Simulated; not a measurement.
# Y3Ga3Mg3, PBE: a self-consistent calculation at fixed positions

Program: an electronic-structure code (development build), plane waves with its own PAW datasets. The cell matches entry 2216819 of the Crystallography Open Database, at 0.979 times its volume per atom.

## Input

Lengths are in Å, energies in eV and positions fractional. Keys for the starting density, mixing and convergence are left out.

```yaml
crystal:
  lattice:
    - [3.609148, 6.251225, 0.0]
    - [-3.609148, 6.251225, 0.0]
    - [0.0, 0.0, 4.389725]
  atoms:
    - { symbol: "Y", position: [0.57308, 0.42692, 0.5] }
    - { symbol: "Y", position: [0.42692, 0.0, 0.5] }
    - { symbol: "Y", position: [0.0, 0.57308, 0.5] }
    - { symbol: Ga, position: [0.3333, 0.3334, 0.0] }
    - { symbol: Ga, position: [0.6667, 0.6666, 0.0] }
    - { symbol: Ga, position: [0.0, 0.0, 0.5] }
    - { symbol: Mg, position: [0.2443, 0.7557, 0.0] }
    - { symbol: Mg, position: [0.7557, 0.0, 0.0] }
    - { symbol: Mg, position: [0.0, 0.2443, 0.0] }
kpoints:
  mp_grid: { grid: [3, 3, 4], shift: [0.0, 0.0, 0.0] }
magnetization:
  spin_polarized: false
scf:
  occupations: { method: fermi_dirac }
  lower_state_search: "off"
hamiltonian:
  pseudopotentials: { kind: paw }
  xc: pbe
basis:
  ecutwfc: 420
```

## Result

- Free energy: -28671.0870 eV per cell, -3185.6763 eV per atom (its zero depends on the PAW datasets)
- Energy extrapolated to zero smearing: -28671.0400 eV per cell
- Valence electrons: 102
- k-points at the start of the run: 12
- Spin: not polarised

Electrons near each atom are the smooth valence density's integral over a sphere (radii in Å: Y 1.40, Ga 1.40, Mg 1.40). The spheres may overlap, only waves up to 11 Å⁻¹ are summed, and the values aren't ionic charges.

| Atom | Electrons |
|---|---|
| Y 1 | 8.86 |
| Y 2 | 8.86 |
| Y 3 | 8.86 |
| Ga 4 | 12.18 |
| Ga 5 | 12.18 |
| Ga 6 | 12.13 |
| Mg 7 | 9.02 |
| Mg 8 | 9.02 |
| Mg 9 | 9.02 |

Long-wave Fourier components of the smooth valence density, as its integral over the cell times exp(-iG·r), in electrons:

| h k l | d, Å | Re | Im |
|---|---|---|---|
| 0 1 0 | 6.251 | 2.49 | 0.00 |
| 1 0 0 | 6.251 | 2.50 | 0.00 |
| 1 1 0 | 6.251 | 2.50 | 0.00 |
| 0 0 1 | 4.390 | 13.3 | 0.00 |
| 1 2 0 | 3.609 | 15.6 | 4.18 |
| 1 -1 0 | 3.609 | 15.6 | 4.18 |
| 2 1 0 | 3.609 | 15.6 | -4.18 |
| 0 1 1 | 3.592 | -6.81 | 0.00 |
| 0 1 -1 | 3.592 | -6.81 | 0.00 |
| 1 0 1 | 3.592 | -6.79 | 0.00 |
| 1 0 -1 | 3.592 | -6.79 | 0.00 |
| 1 1 1 | 3.592 | -6.79 | 0.00 |
| 1 1 -1 | 3.592 | -6.79 | 0.00 |
| 0 2 0 | 3.126 | 4.82 | 0.00 |

This state isn't known to be the ground state.
